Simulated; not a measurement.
# Ir6Mo2, RPBE: a self-consistent calculation at fixed positions

Program: an electronic-structure code (development build), plane waves with its own PAW datasets. The cell is strained, with displaced atoms. It was generated, and needn't be a real material.

## Input

Lengths are in Å, energies in eV and positions fractional. Keys for the starting density, mixing and convergence are left out.

```yaml
crystal:
  lattice:
    - [2.694733, 4.692522, -0.001764]
    - [-2.720316, 4.707293, -0.018556]
    - [0.01342, -0.009376, 4.344957]
  atoms:
    - { symbol: Ir, position: [0.874827, 0.788871, 0.215511] }
    - { symbol: Ir, position: [0.191614, 0.664252, 0.79574] }
    - { symbol: Ir, position: [0.274938, 0.814855, 0.365245] }
    - { symbol: Ir, position: [0.231805, 0.205453, 0.694195] }
    - { symbol: Ir, position: [0.840662, 0.355311, 0.21762] }
    - { symbol: Ir, position: [0.671417, 0.17037, 0.774256] }
    - { symbol: Mo, position: [0.381427, 0.307176, 0.228426] }
    - { symbol: Mo, position: [0.6759, 0.696159, 0.741623] }
kpoints:
  mp_grid: { grid: [4, 4, 4], shift: [0.0, 0.0, 0.0] }
magnetization:
  spin_polarized: false
scf:
  occupations: { method: fermi_dirac, width: 0.0564 }
  lower_state_search: "off"
hamiltonian:
  pseudopotentials: { kind: paw }
  xc: rpbe
basis:
  ecutwfc: 420
```

## Result

- Free energy: -81612.2542 eV per cell, -10201.5318 eV per atom (its zero depends on the PAW datasets)
- Energy extrapolated to zero smearing: -81612.2216 eV per cell
- Valence electrons: 130
- k-points at the start of the run: 36
- Spin: not polarised

Electrons near each atom are the smooth valence density's integral over a sphere (radii in Å: Ir 1.40, Mo 1.40). The spheres may overlap, only waves up to 11 Å⁻¹ are summed, and the values aren't ionic charges.

| Atom | Electrons |
|---|---|
| Ir 1 | 16.79 |
| Ir 2 | 17.00 |
| Ir 3 | 16.89 |
| Ir 4 | 16.81 |
| Ir 5 | 16.33 |
| Ir 6 | 16.67 |
| Mo 7 | 13.46 |
| Mo 8 | 13.16 |

Long-wave Fourier components of the smooth valence density, as its integral over the cell times exp(-iG·r), in electrons:

| h k l | d, Å | Re | Im |
|---|---|---|---|
| 0 1 0 | 4.703 | -3.80 | 1.65 |
| 1 1 0 | 4.700 | 0.57 | 10.6 |
| 1 0 0 | 4.681 | 1.87 | -4.17 |
| 0 0 1 | 4.345 | -1.11 | 2.41 |
| 0 1 -1 | 3.203 | -9.27 | -6.21 |
| 1 1 -1 | 3.197 | 4.16 | 14.8 |
| 1 0 1 | 3.190 | 8.54 | 1.88 |
| 1 1 1 | 3.184 | -4.98 | 5.41 |
| 0 1 1 | 3.179 | -1.84 | 0.74 |
| 1 0 -1 | 3.179 | -2.28 | 20.8 |
| 1 2 0 | 2.718 | -2.01 | 10.0 |
| 1 -1 0 | 2.708 | -5.77 | -9.79 |
| 2 1 0 | 2.706 | 2.24 | -5.70 |
| 0 2 0 | 2.352 | -35.9 | -0.49 |

This state isn't known to be the ground state.
